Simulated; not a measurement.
# Mg3B4Al, PBE: a self-consistent calculation at fixed positions

Program: an electronic-structure code (development build), plane waves with its own PAW datasets. The cell is a crystal's, with a point defect. It was generated, and needn't be a real material.

## Input

Lengths are in Å, energies in eV and positions fractional. Keys for the starting density, mixing and convergence are left out.

```yaml
crystal:
  lattice:
    - [3.064792, 0.043758, 0.004508]
    - [0.044086, 3.038809, 0.01665]
    - [0.012283, 0.045032, 8.373482]
  atoms:
    - { symbol: Mg, position: [0.487868, 0.023115, 0.999823] }
    - { symbol: Mg, position: [0.038887, 0.996761, 0.312972] }
    - { symbol: Mg, position: [0.020538, 0.980745, 0.709516] }
    - { symbol: B, position: [0.501349, 0.495857, 0.488862] }
    - { symbol: B, position: [0.034817, 0.501806, 0.105203] }
    - { symbol: B, position: [0.958127, 0.57819, 0.882469] }
    - { symbol: B, position: [0.508242, 0.513534, 0.222079] }
    - { symbol: Al, position: [0.501745, 0.504433, 0.775521] }
kpoints:
  mp_grid: { grid: [6, 6, 2], shift: [0.5, 0.0, 0.5] }
magnetization:
  spin_polarized: false
scf:
  occupations: { method: fermi_dirac }
  lower_state_search: "off"
hamiltonian:
  pseudopotentials: { kind: paw }
  xc: pbe
basis:
  ecutwfc: 420
```

## Result

- Free energy: -6922.1893 eV per cell, -865.2737 eV per atom (its zero depends on the PAW datasets)
- Energy extrapolated to zero smearing: -6922.1478 eV per cell
- Valence electrons: 45
- k-points at the start of the run: 36
- Spin: not polarised

Electrons near each atom are the smooth valence density's integral over a sphere (radii in Å: Mg 1.40, B 1.15, Al 1.40). The spheres may overlap, only waves up to 11 Å⁻¹ are summed, and the values aren't ionic charges.

| Atom | Electrons |
|---|---|
| Mg 1 | 9.95 |
| Mg 2 | 9.58 |
| Mg 3 | 10.23 |
| B 4 | 2.38 |
| B 5 | 3.19 |
| B 6 | 3.68 |
| B 7 | 3.08 |
| Al 8 | 3.90 |

Long-wave Fourier components of the smooth valence density, as its integral over the cell times exp(-iG·r), in electrons:

| h k l | d, Å | Re | Im |
|---|---|---|---|
| 0 0 1 | 8.373 | 5.81 | 0.20 |
| 0 0 2 | 4.186 | -5.31 | 2.05 |
| 1 0 0 | 3.064 | 6.40 | -3.04 |
| 0 1 0 | 3.038 | 15.1 | 0.90 |
| 1 0 1 | 2.880 | -9.47 | 1.90 |
| 1 0 -1 | 2.875 | -7.25 | -1.07 |
| 0 1 1 | 2.865 | 0.35 | 0.42 |
| 0 1 -1 | 2.846 | 2.52 | -1.79 |
| 0 0 3 | 2.791 | 14.4 | -1.91 |
| 1 0 2 | 2.476 | -15.9 | 2.93 |
| 0 1 2 | 2.471 | -4.13 | -0.17 |
| 1 0 -2 | 2.469 | -16.2 | -0.39 |
| 0 1 -2 | 2.446 | -3.61 | -3.46 |
| 1 1 0 | 2.189 | 5.64 | -0.73 |

This state isn't known to be the ground state.
